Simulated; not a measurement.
# Sn2Fe2S6, revPBE0: a self-consistent calculation at fixed positions

Program: an electronic-structure code (development build), plane waves with its own PAW datasets. The cell is a known structure type with other elements put in, then strained and with its atoms displaced. It was generated, and needn't be a real material.

## Input

Lengths are in Å, energies in eV and positions fractional. Keys for the starting density, mixing and convergence are left out.

```yaml
crystal:
  lattice:
    - [6.108507, -0.036071, 0.037602]
    - [3.085498, -5.29658, -0.006173]
    - [2.020427, -0.043605, -6.68704]
  atoms:
    - { symbol: Sn, position: [0.066391, 0.011834, 0.818746] }
    - { symbol: Sn, position: [0.002887, 0.940136, 0.174209] }
    - { symbol: Fe, position: [0.305046, 0.335037, 0.998013] }
    - { symbol: Fe, position: [0.67829, 0.635313, 0.024038] }
    - { symbol: S, position: [0.785576, 0.013107, 0.754228] }
    - { symbol: S, position: [0.253801, 0.000697, 0.237069] }
    - { symbol: S, position: [0.429618, 0.665912, 0.741945] }
    - { symbol: S, position: [0.912066, 0.643456, 0.243146] }
    - { symbol: S, position: [0.567389, 0.34125, 0.242871] }
    - { symbol: S, position: [0.052429, 0.337373, 0.789758] }
kpoints:
  mp_grid: { grid: [2, 2, 2], shift: [0, 0, 0] }
magnetization:
  spin_polarized: false
scf:
  occupations: { method: fermi_dirac, width: 0.0331 }
hamiltonian:
  pseudopotentials: { kind: paw }
  xc: revpbe0
basis:
  ecutwfc: 420
```

## Result

The hybrid ran on the mesh above. Its free energy and density were then corrected to a 4×4×3 mesh, by adding the change that a revPBE run showed between the two meshes.

- Free energy: -26443.8856 eV per cell, -2644.3886 eV per atom (its zero depends on the PAW datasets)
- Valence electrons: 96
- k-points at the start of the run: 8
- Spin: not polarised

Electrons near each atom are the smooth valence density's integral over a sphere (radii in Å: Sn 1.40, Fe 1.40, S 1.32). The spheres may overlap, only waves up to 11 Å⁻¹ are summed, and the values aren't ionic charges.

| Atom | Electrons |
|---|---|
| Sn 1 | 13.93 |
| Sn 2 | 13.26 |
| Fe 3 | 15.19 |
| Fe 4 | 15.30 |
| S 5 | 5.94 |
| S 6 | 5.88 |
| S 7 | 5.47 |
| S 8 | 5.59 |
| S 9 | 5.28 |
| S 10 | 5.93 |

Long-wave Fourier components of the smooth valence density, as its integral over the cell times exp(-iG·r), in electrons:

| h k l | d, Å | Re | Im |
|---|---|---|---|
| 0 0 1 | 6.699 | 42.0 | -1.87 |
| 0 1 0 | 5.278 | 4.25 | 1.09 |
| 1 1 0 | 5.141 | 7.01 | -5.07 |
| 1 0 0 | 5.104 | 11.2 | -4.48 |
| 1 1 1 | 4.693 | 0.05 | -0.41 |
| 1 0 1 | 4.637 | 4.28 | -1.23 |
| 0 1 1 | 4.165 | -1.38 | 1.48 |
| 0 1 -1 | 4.127 | -12.3 | -3.93 |
| 1 1 -1 | 3.656 | -11.4 | -4.85 |
| 1 0 -1 | 3.655 | -4.77 | -3.96 |
| 0 0 2 | 3.350 | -5.57 | -3.55 |
| 1 1 2 | 3.202 | -19.9 | -0.41 |
| 1 0 2 | 3.175 | -13.1 | 2.85 |
| 1 2 0 | 3.028 | 36.7 | 6.34 |

This state isn't known to be the ground state.
